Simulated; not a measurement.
# Al2HgSe4, LC-ωPBE: a self-consistent calculation at fixed positions

Program: an electronic-structure code (development build), plane waves with its own PAW datasets. The cell matches entry 1537368 of the Crystallography Open Database, at 1.018 times its volume per atom.

## Input

Lengths are in Å, energies in eV and positions fractional. Keys for the starting density, mixing and convergence are left out.

```yaml
crystal:
  lattice:
    - [0.0, 5.742169, 0.0]
    - [5.742169, 0.0, 0.0]
    - [2.871084, 2.871084, -5.402146]
  atoms:
    - { symbol: Al, position: [0.75, 0.25, 0.5] }
    - { symbol: Hg, position: [0.0, 0.0, 0.0] }
    - { symbol: Se, position: [0.403, 0.413, 0.724] }
    - { symbol: Se, position: [0.587, 0.127, 0.276] }
    - { symbol: Se, position: [0.873, 0.863, 0.724] }
    - { symbol: Se, position: [0.137, 0.597, 0.276] }
    - { symbol: Al, position: [0.5, 0.5, 0.0] }
kpoints:
  mp_grid: { grid: [2, 2, 2], shift: [0, 0, 0] }
magnetization:
  spin_polarized: false
scf:
  occupations: { method: gaussian, width: 0.2865 }
hamiltonian:
  pseudopotentials: { kind: paw }
  xc: lc_wpbe
basis:
  ecutwfc: 420
```

## Result

The hybrid ran on the mesh above. Its free energy and density were then corrected to a 4×4×4 mesh, by adding the change that a PBE run showed between the two meshes.

- Free energy: -36765.3680 eV per cell, -5252.1954 eV per atom (its zero depends on the PAW datasets)
- Valence electrons: 90
- k-points at the start of the run: 4
- Spin: not polarised

Electrons near each atom are the smooth valence density's integral over a sphere (radii in Å: Al 1.40, Hg 1.40, Se 1.40). The spheres may overlap, only waves up to 11 Å⁻¹ are summed, and the values aren't ionic charges.

| Atom | Electrons |
|---|---|
| Al 1 | 2.20 |
| Hg 2 | 18.54 |
| Se 3 | 15.19 |
| Se 4 | 15.19 |
| Se 5 | 15.19 |
| Se 6 | 15.19 |
| Al 7 | 2.25 |

Long-wave Fourier components of the smooth valence density, as its integral over the cell times exp(-iG·r), in electrons:

| h k l | d, Å | Re | Im |
|---|---|---|---|
| 0 0 1 | 5.402 | 7.81 | 0.00 |
| 0 1 0 | 5.071 | 10.6 | -0.19 |
| 0 1 1 | 5.071 | 10.6 | 0.19 |
| 1 0 0 | 5.071 | 10.6 | 0.19 |
| 1 0 1 | 5.071 | 10.6 | -0.19 |
| 1 -1 0 | 4.060 | 15.8 | 0.00 |
| 1 1 1 | 4.060 | 15.8 | 0.00 |
| 1 1 0 | 3.246 | 14.3 | 44.5 |
| 1 1 2 | 3.246 | 14.3 | -44.5 |
| 1 -1 1 | 3.246 | 14.3 | 44.5 |
| 1 -1 -1 | 3.246 | 14.3 | -44.5 |
| 0 1 2 | 3.051 | 16.9 | -1.02 |
| 0 1 -1 | 3.051 | 16.9 | 1.02 |
| 1 0 2 | 3.051 | 16.9 | 1.02 |

This state isn't known to be the ground state.
